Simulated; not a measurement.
# Si2Pd2Nd, PBE: a self-consistent calculation at fixed positions

Program: an electronic-structure code (development build), plane waves with its own PAW datasets. The cell is a known structure type with other elements put in, then strained and with its atoms displaced. It was generated, and needn't be a real material.

## Input

Lengths are in Å, energies in eV and positions fractional. Keys for the starting density, mixing and convergence are left out.

```yaml
crystal:
  lattice:
    - [-0.02534, 3.979567, -0.084809]
    - [4.25123, -0.02534, 0.009928]
    - [2.101167, 2.077724, -5.184534]
  atoms:
    - { symbol: Si, position: [0.35471, 0.341987, 0.257551] }
    - { symbol: Si, position: [0.59674, 0.64597, 0.752798] }
    - { symbol: Pd, position: [0.750485, 0.288579, 0.499042], spin: 1.0 }
    - { symbol: Pd, position: [0.251815, 0.731999, 0.529237], spin: 1.0 }
    - { symbol: Nd, position: [0.007108, 0.994681, 0.044726], spin: 3.0 }
kpoints:
  mp_grid: { grid: [5, 5, 4], shift: [0.0, 0.0, 0.0] }
magnetization:
  spin_polarized: true
scf:
  occupations: { method: tetrahedron }
hamiltonian:
  pseudopotentials: { kind: paw }
  xc: pbe
basis:
  ecutwfc: 420
```

## Result

- Free energy: -22551.8961 eV per cell, -4510.3792 eV per atom (its zero depends on the PAW datasets)
- Valence electrons: 58
- k-points at the start of the run: 51
- Spin: collinear
- Total spin moment of the cell: about 3.4 μB

Electrons near each atom are the smooth valence density's integral over a sphere (radii in Å: Si 1.40, Pd 1.40, Nd 1.40). The spheres may overlap, only waves up to 11 Å⁻¹ are summed, and the values aren't ionic charges. The spin moments are the program's own, from other spheres that don't overlap.

| Atom | Electrons | Spin moment, μB |
|---|---|---|
| Si 1 | 3.73 | 0.00 |
| Si 2 | 3.81 | 0.00 |
| Pd 3 | 17.65 | 0.02 |
| Pd 4 | 17.68 | 0.02 |
| Nd 5 | 11.58 | 3.16 |

Long-wave Fourier components of the smooth valence density, as its integral over the cell times exp(-iG·r), in electrons:

| h k l | d, Å | Re | Im |
|---|---|---|---|
| 0 0 1 | 5.144 | -20.5 | -0.20 |
| 0 1 0 | 3.935 | 1.58 | 0.50 |
| 0 1 1 | 3.923 | 7.56 | -2.51 |
| 1 0 1 | 3.761 | 8.18 | -3.26 |
| 1 0 0 | 3.659 | 5.59 | -0.78 |
| 1 -1 0 | 2.922 | -14.2 | -1.54 |
| 1 1 1 | 2.887 | -14.4 | 2.19 |
| 0 1 -1 | 2.675 | 12.2 | 1.95 |
| 0 1 2 | 2.663 | 5.91 | -2.90 |
| 1 0 2 | 2.651 | 1.57 | -2.30 |
| 1 -1 1 | 2.577 | 24.1 | -2.51 |
| 0 0 2 | 2.572 | 22.7 | -6.25 |
| 1 1 2 | 2.547 | 23.9 | -7.75 |
| 1 0 -1 | 2.546 | 3.96 | 1.22 |

This state isn't known to be the ground state. An open f shell has many self-consistent states, and a run often ends in a higher one.
